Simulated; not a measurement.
# I6ZrCs2, r2SCAN: a self-consistent calculation at fixed positions

Program: an electronic-structure code (development build), plane waves with its own PAW datasets. The cell is a known structure type with other elements put in, then strained and with its atoms displaced. It was generated, and needn't be a real material.

## Input

Lengths are in Å, energies in eV and positions fractional. Keys for the starting density, mixing and convergence are left out.

```yaml
crystal:
  lattice:
    - [-0.045041, 5.705141, 5.685807]
    - [5.66404, -0.089369, 5.730135]
    - [5.681941, 5.76737, -0.10727]
  atoms:
    - { symbol: I, position: [0.766248, 0.246982, 0.237076] }
    - { symbol: I, position: [0.248516, 0.75105, 0.22924] }
    - { symbol: I, position: [0.253114, 0.75343, 0.753128] }
    - { symbol: I, position: [0.750146, 0.241926, 0.75572] }
    - { symbol: I, position: [0.246773, 0.245967, 0.756938] }
    - { symbol: I, position: [0.757775, 0.749725, 0.245203] }
    - { symbol: Zr, position: [0.99988, 0.002726, 0.990718] }
    - { symbol: Cs, position: [0.243842, 0.252315, 0.255105] }
    - { symbol: Cs, position: [0.752411, 0.73931, 0.735544] }
kpoints:
  mp_grid: { grid: [3, 3, 3], shift: [0.0, 0.5, 0.0] }
magnetization:
  spin_polarized: false
scf:
  occupations: { method: fermi_dirac }
  lower_state_search: "off"
hamiltonian:
  pseudopotentials: { kind: paw }
  xc: r2scan
basis:
  ecutwfc: 500
```

## Result

- Free energy: -60748.0811 eV per cell, -6749.7868 eV per atom (its zero depends on the PAW datasets)
- Energy extrapolated to zero smearing: -60748.0810 eV per cell
- Valence electrons: 132
- k-points at the start of the run: 14
- Spin: not polarised

Electrons near each atom are the smooth valence density's integral over a sphere (radii in Å: I 1.40, Zr 1.40, Cs 1.40). The spheres may overlap, only waves up to 11 Å⁻¹ are summed, and the values aren't ionic charges.

| Atom | Electrons |
|---|---|
| I 1 | 15.17 |
| I 2 | 15.17 |
| I 3 | 15.17 |
| I 4 | 15.17 |
| I 5 | 15.16 |
| I 6 | 15.16 |
| Zr 7 | 9.89 |
| Cs 8 | 6.67 |
| Cs 9 | 6.67 |

Long-wave Fourier components of the smooth valence density, as its integral over the cell times exp(-iG·r), in electrons:

| h k l | d, Å | Re | Im |
|---|---|---|---|
| 0 0 1 | 6.706 | 14.3 | 0.68 |
| 0 1 0 | 6.678 | 11.2 | -0.14 |
| 1 0 0 | 6.611 | 12.7 | -0.09 |
| 1 1 1 | 6.542 | 13.9 | 0.56 |
| 1 0 1 | 5.779 | 25.9 | -2.94 |
| 1 1 0 | 5.760 | 25.7 | -1.66 |
| 0 1 1 | 5.695 | 25.8 | 1.03 |
| 0 1 -1 | 4.135 | -7.90 | -1.31 |
| 1 0 -1 | 4.072 | -7.95 | 0.79 |
| 1 -1 0 | 4.067 | -8.02 | 1.25 |
| 1 1 2 | 4.047 | -7.74 | -1.66 |
| 1 2 1 | 4.027 | -8.29 | 4.10 |
| 2 1 1 | 4.027 | -8.11 | -2.62 |
| 1 -1 1 | 3.506 | 4.69 | 0.42 |

This state isn't known to be the ground state.
